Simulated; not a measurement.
# Re2Na2O4H8, r2SCAN: a self-consistent calculation at fixed positions

Program: an electronic-structure code (development build), plane waves with its own PAW datasets. The cell is a known structure type with other elements put in, then strained and with its atoms displaced. It was generated, and needn't be a real material.

## Input

Lengths are in Å, energies in eV and positions fractional. Keys for the starting density, mixing and convergence are left out.

```yaml
crystal:
  lattice:
    - [5.322378, 0.050805, 0.034309]
    - [-2.594534, 5.774109, -0.024469]
    - [-0.917743, -2.796149, 5.723514]
  atoms:
    - { symbol: Re, position: [0.141428, 0.876945, 0.224982] }
    - { symbol: Re, position: [0.863966, 0.122252, 0.77734] }
    - { symbol: Na, position: [0.821462, 0.646436, 0.482026] }
    - { symbol: Na, position: [0.184538, 0.35844, 0.519733] }
    - { symbol: O, position: [0.383019, 0.51369, 0.286598] }
    - { symbol: O, position: [0.616336, 0.487066, 0.710666] }
    - { symbol: O, position: [0.217706, 0.720486, 0.713412] }
    - { symbol: O, position: [0.789834, 0.286055, 0.291919] }
    - { symbol: H, position: [0.38326, 0.849153, 0.731588] }
    - { symbol: H, position: [0.615537, 0.146525, 0.265999] }
    - { symbol: H, position: [0.209729, 0.74594, 0.849186] }
    - { symbol: H, position: [0.790656, 0.256591, 0.147326] }
    - { symbol: H, position: [0.276874, 0.375029, 0.152505] }
    - { symbol: H, position: [0.724747, 0.624775, 0.848722] }
    - { symbol: H, position: [0.348538, 0.631975, 0.283042] }
    - { symbol: H, position: [0.654513, 0.365853, 0.715102] }
kpoints:
  mp_grid: { grid: [4, 4, 3], shift: [0.5, 0.0, 0.0] }
magnetization:
  spin_polarized: false
scf:
  occupations: { method: fermi_dirac }
  lower_state_search: "off"
hamiltonian:
  pseudopotentials: { kind: paw }
  xc: r2scan
basis:
  ecutwfc: 500
```

## Result

- Free energy: -27122.4867 eV per cell, -1695.1554 eV per atom (its zero depends on the PAW datasets)
- Energy extrapolated to zero smearing: -27122.2729 eV per cell
- Valence electrons: 80
- k-points at the start of the run: 24
- Spin: not polarised

Electrons near each atom are the smooth valence density's integral over a sphere (radii in Å: Re 1.40, Na 1.40, O 0.95, H 0.66). The spheres may overlap, only waves up to 11 Å⁻¹ are summed, and the values aren't ionic charges.

| Atom | Electrons |
|---|---|
| Re 1 | 13.20 |
| Re 2 | 13.20 |
| Na 3 | 8.80 |
| Na 4 | 8.81 |
| O 5 | 6.25 |
| O 6 | 6.21 |
| O 7 | 6.26 |
| O 8 | 6.17 |
| H 9 | 1.31 |
| H 10 | 1.17 |
| H 11 | 1.46 |
| H 12 | 1.31 |
| H 13 | 1.30 |
| H 14 | 1.26 |
| H 15 | 1.45 |
| H 16 | 1.34 |

Long-wave Fourier components of the smooth valence density, as its integral over the cell times exp(-iG·r), in electrons:

| h k l | d, Å | Re | Im |
|---|---|---|---|
| 0 0 1 | 5.726 | -16.0 | 0.08 |
| 0 1 0 | 5.211 | -6.94 | 0.27 |
| 0 1 -1 | 5.135 | 8.88 | -0.29 |
| 1 -1 0 | 4.787 | 0.06 | 0.08 |
| 1 0 0 | 4.615 | 13.8 | -0.44 |
| 1 0 -1 | 4.343 | 9.75 | -0.07 |
| 1 -1 1 | 3.803 | -18.2 | 0.59 |
| 1 -1 -1 | 3.555 | 5.69 | -0.14 |
| 0 1 1 | 3.215 | 16.4 | 0.05 |
| 0 1 -2 | 3.162 | -13.1 | -0.47 |
| 1 1 -1 | 3.153 | 11.0 | -0.44 |
| 1 0 1 | 3.133 | -11.3 | 0.04 |
| 1 -2 1 | 3.014 | -17.1 | 0.38 |
| 1 -2 0 | 2.962 | -30.0 | 0.10 |

This state isn't known to be the ground state.
